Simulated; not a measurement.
# Ba2DyReO6, PBE +U: a self-consistent calculation at fixed positions

Program: an electronic-structure code (development build), plane waves with its own PAW datasets. The cell is a known structure type with other elements put in, at an estimated volume. It was generated, and needn't be a real material.

## Input

Lengths are in Å, energies in eV and positions fractional. Keys for the starting density, mixing and convergence are left out.

```yaml
crystal:
  lattice:
    - [0.0, 4.17959769, 4.17959769]
    - [4.17959769, 0.0, 4.17959769]
    - [4.17959769, 4.17959769, 0.0]
  atoms:
    - { symbol: Ba, position: [0.25, 0.25, 0.25] }
    - { symbol: Ba, position: [0.75, 0.75, 0.75] }
    - { symbol: Dy, position: [0.5, 0.5, 0.5], spin: 5.0 }
    - { symbol: Re, position: [0.0, 0.0, 0.0], spin: -2.0 }
    - { symbol: O, position: [0.75, 0.25, 0.25] }
    - { symbol: O, position: [0.25, 0.75, 0.25] }
    - { symbol: O, position: [0.25, 0.75, 0.75] }
    - { symbol: O, position: [0.75, 0.25, 0.75] }
    - { symbol: O, position: [0.25, 0.25, 0.75] }
    - { symbol: O, position: [0.75, 0.75, 0.25] }
kpoints:
  mp_grid: { grid: [4, 4, 4], shift: [0.0, 0.0, 0.0] }
magnetization:
  spin_polarized: true
scf:
  occupations: { method: fermi_dirac, width: 0.0321 }
hamiltonian:
  pseudopotentials: { kind: paw }
  xc: pbe
  hubbard:
    projectors: all-electron-ortho-atomic
    sites: [{ species: Dy, l: f, u_eff: 2.46 }]
basis:
  ecutwfc: 420
```

## Result

- Free energy: -36786.3497 eV per cell, -3678.6350 eV per atom (its zero depends on the PAW datasets)
- Energy extrapolated to zero smearing: -36786.3418 eV per cell
- Valence electrons: 91
- k-points at the start of the run: 36 (the crystal's symmetry wasn't imposed)
- Spin: collinear
- Total spin moment of the cell: about 3.0 μB

Electrons near each atom are the smooth valence density's integral over a sphere (radii in Å: Ba 1.40, Dy 1.40, Re 1.40, O 0.95). The spheres may overlap, only waves up to 11 Å⁻¹ are summed, and the values aren't ionic charges. The spin moments are the program's own, from other spheres that don't overlap.

| Atom | Electrons | Spin moment, μB |
|---|---|---|
| Ba 1 | 7.37 | -0.01 |
| Ba 2 | 7.37 | -0.01 |
| Dy 3 | 18.58 | 4.89 |
| Re 4 | 13.61 | -1.06 |
| O 5 | 5.69 | -0.03 |
| O 6 | 5.69 | -0.03 |
| O 7 | 5.69 | -0.03 |
| O 8 | 5.69 | -0.03 |
| O 9 | 5.69 | -0.03 |
| O 10 | 5.69 | -0.03 |

Eigenvalues of the Hubbard occupation matrices (spin up; spin down):

- Dy 3 4f: 1.00 1.00 1.00 1.00 1.00 1.00 1.00; 0.02 0.02 0.03 0.05 0.05 0.88 0.99

Long-wave Fourier components of the smooth valence density, as its integral over the cell times exp(-iG·r), in electrons:

| h k l | d, Å | Re | Im |
|---|---|---|---|
| 0 0 1 | 4.826 | -4.79 | 0.00 |
| 0 1 0 | 4.826 | -4.79 | 0.00 |
| 1 0 0 | 4.826 | -4.79 | 0.00 |
| 1 1 1 | 4.826 | -4.79 | 0.00 |
| 0 1 1 | 4.180 | 25.3 | 0.00 |
| 1 0 1 | 4.180 | 25.3 | 0.00 |
| 1 1 0 | 4.180 | 25.3 | 0.00 |
| 0 1 -1 | 2.955 | 18.0 | 0.00 |
| 1 0 -1 | 2.955 | 18.0 | 0.00 |
| 1 1 2 | 2.955 | 18.0 | 0.00 |
| 1 2 1 | 2.955 | 18.0 | 0.00 |
| 1 -1 0 | 2.955 | 18.0 | 0.00 |
| 2 1 1 | 2.955 | 18.0 | 0.00 |
| 0 1 2 | 2.520 | -4.37 | 0.00 |

This state isn't known to be the ground state. An open f shell has many self-consistent states, and a run often ends in a higher one.
